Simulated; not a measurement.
# Sr4Bi4Sn2, a composed functional: a self-consistent calculation at fixed positions

Program: an electronic-structure code (development build), plane waves with its own PAW datasets. The cell is a known structure type with other elements put in, then strained and with its atoms displaced. It was generated, and needn't be a real material.

## Input

Lengths are in Å, energies in eV and positions fractional. Keys for the starting density, mixing and convergence are left out.

```yaml
crystal:
  lattice:
    - [-0.01785, -0.017049, 7.114458]
    - [7.407476, -3.46172, 3.547949]
    - [7.447532, 3.505417, -3.584018]
  atoms:
    - { symbol: Sr, position: [0.312901, 0.030678, 0.669649] }
    - { symbol: Sr, position: [0.633518, 0.972502, 0.275295] }
    - { symbol: Sr, position: [0.201168, 0.648647, 0.06561] }
    - { symbol: Sr, position: [0.77826, 0.33641, 0.924087] }
    - { symbol: Bi, position: [0.261339, 0.841957, 0.366153] }
    - { symbol: Bi, position: [0.722563, 0.183042, 0.577948] }
    - { symbol: Bi, position: [0.218604, 0.387071, 0.857928] }
    - { symbol: Bi, position: [0.865872, 0.568984, 0.220238] }
    - { symbol: Sn, position: [0.27231, 0.465246, 0.527759] }
    - { symbol: Sn, position: [0.752942, 0.473361, 0.502885] }
kpoints:
  mp_grid: { grid: [2, 2, 2], shift: [0, 0, 0] }
magnetization:
  spin_polarized: false
scf:
  occupations: { method: fermi_dirac, width: 0.0771 }
hamiltonian:
  pseudopotentials: { kind: paw }
  xc: { exchange: pbe, correlation: pbe, exx: { coeff: 0.12 } }
basis:
  ecutwfc: 420
```

## Result

The hybrid ran on the mesh above. Its free energy and density were then corrected to a 4×3×3 mesh, by adding the change that a PBE run showed between the two meshes.

- Free energy: -75822.8686 eV per cell, -7582.2869 eV per atom (its zero depends on the PAW datasets)
- Valence electrons: 128
- k-points at the start of the run: 8
- Spin: not polarised

Electrons near each atom are the smooth valence density's integral over a sphere (radii in Å: Sr 1.40, Bi 1.40, Sn 1.40). The spheres may overlap, only waves up to 11 Å⁻¹ are summed, and the values aren't ionic charges.

| Atom | Electrons |
|---|---|
| Sr 1 | 7.97 |
| Sr 2 | 8.03 |
| Sr 3 | 7.99 |
| Sr 4 | 8.00 |
| Bi 5 | 12.94 |
| Bi 6 | 13.10 |
| Bi 7 | 13.00 |
| Bi 8 | 13.11 |
| Sn 9 | 12.48 |
| Sn 10 | 12.47 |

Long-wave Fourier components of the smooth valence density, as its integral over the cell times exp(-iG·r), in electrons:

| h k l | d, Å | Re | Im |
|---|---|---|---|
| 0 1 1 | 7.427 | 28.2 | 1.69 |
| 1 0 -1 | 6.429 | 1.75 | -1.64 |
| 1 1 0 | 6.404 | -0.18 | 1.87 |
| 0 0 1 | 6.310 | -24.1 | -4.26 |
| 0 1 0 | 6.280 | -26.0 | -9.20 |
| 1 1 -1 | 4.984 | -5.70 | 2.31 |
| 1 0 0 | 4.959 | 1.83 | -3.83 |
| 1 0 -2 | 4.153 | -15.1 | -0.28 |
| 1 1 1 | 4.126 | -17.1 | 8.62 |
| 1 2 0 | 4.123 | 17.6 | -5.27 |
| 1 -1 -1 | 4.123 | 17.8 | -3.98 |
| 1 -1 -2 | 4.074 | 1.03 | 2.75 |
| 1 2 1 | 4.055 | 0.14 | -0.86 |
| 0 1 2 | 4.044 | -22.6 | -14.2 |

This state isn't known to be the ground state.
